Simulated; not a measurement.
# GaTa4Se8, a composed functional: a self-consistent calculation at fixed positions

Program: an electronic-structure code (development build), plane waves with its own PAW datasets. The cell matches entry 4100182 of the Crystallography Open Database, at 0.975 times its volume per atom.

## Input

Lengths are in Å, energies in eV and positions fractional. Keys for the starting density, mixing and convergence are left out.

```yaml
crystal:
  lattice:
    - [0.0, 5.134705, 5.134705]
    - [5.134705, 0.0, 5.134705]
    - [5.134705, 5.134705, 0.0]
  atoms:
    - { symbol: Ga, position: [0.0, 0.0, 0.0] }
    - { symbol: Ta, position: [0.60247, 0.60247, 0.60247] }
    - { symbol: Ta, position: [0.19259, 0.60247, 0.60247] }
    - { symbol: Ta, position: [0.60247, 0.60247, 0.19259] }
    - { symbol: Ta, position: [0.60247, 0.19259, 0.60247] }
    - { symbol: Se, position: [0.3643, 0.3643, 0.3643] }
    - { symbol: Se, position: [0.9071, 0.3643, 0.3643] }
    - { symbol: Se, position: [0.3643, 0.3643, 0.9071] }
    - { symbol: Se, position: [0.3643, 0.9071, 0.3643] }
    - { symbol: Se, position: [0.8646, 0.8646, 0.8646] }
    - { symbol: Se, position: [0.4062, 0.8646, 0.8646] }
    - { symbol: Se, position: [0.8646, 0.8646, 0.4062] }
    - { symbol: Se, position: [0.8646, 0.4062, 0.8646] }
kpoints:
  mp_grid: { grid: [3, 3, 3], shift: [0.0, 0.0, 0.0] }
magnetization:
  spin_polarized: false
scf:
  occupations: { method: fermi_dirac }
  lower_state_search: "off"
hamiltonian:
  pseudopotentials: { kind: paw }
  xc:
    exchange: { pbe: { weight: 1.0, kappa: 0.736, mu: 0.2399 } }
    correlation: lyp
basis:
  ecutwfc: 420
```

## Result

- Free energy: -87407.9007 eV per cell, -6723.6847 eV per atom (its zero depends on the PAW datasets)
- Energy extrapolated to zero smearing: -87407.8089 eV per cell
- Valence electrons: 193
- k-points at the start of the run: 4
- Spin: not polarised

Electrons near each atom are the smooth valence density's integral over a sphere (radii in Å: Ga 1.40, Ta 1.40, Se 1.40). The spheres may overlap, only waves up to 11 Å⁻¹ are summed, and the values aren't ionic charges.

| Atom | Electrons |
|---|---|
| Ga 1 | 12.23 |
| Ta 2 | 11.43 |
| Ta 3 | 11.43 |
| Ta 4 | 11.43 |
| Ta 5 | 11.43 |
| Se 6 | 15.33 |
| Se 7 | 15.33 |
| Se 8 | 15.33 |
| Se 9 | 15.33 |
| Se 10 | 15.22 |
| Se 11 | 15.22 |
| Se 12 | 15.22 |
| Se 13 | 15.22 |

Long-wave Fourier components of the smooth valence density, as its integral over the cell times exp(-iG·r), in electrons:

| h k l | d, Å | Re | Im |
|---|---|---|---|
| 0 0 1 | 5.929 | -10.2 | 9.03 |
| 0 1 0 | 5.929 | -10.2 | 9.03 |
| 1 0 0 | 5.929 | -10.2 | 9.03 |
| 1 1 1 | 5.929 | -10.2 | -9.03 |
| 0 1 1 | 5.135 | 7.87 | 0.00 |
| 1 0 1 | 5.135 | 7.87 | 0.00 |
| 1 1 0 | 5.135 | 7.87 | 0.00 |
| 0 1 -1 | 3.631 | 14.0 | 0.00 |
| 1 0 -1 | 3.631 | 14.0 | 0.00 |
| 1 1 2 | 3.631 | 14.0 | 0.00 |
| 1 -1 0 | 3.631 | 14.0 | 0.00 |
| 1 2 1 | 3.631 | 14.0 | 0.00 |
| 2 1 1 | 3.631 | 14.0 | 0.00 |
| 0 1 2 | 3.096 | 15.3 | 9.27 |

This state isn't known to be the ground state.
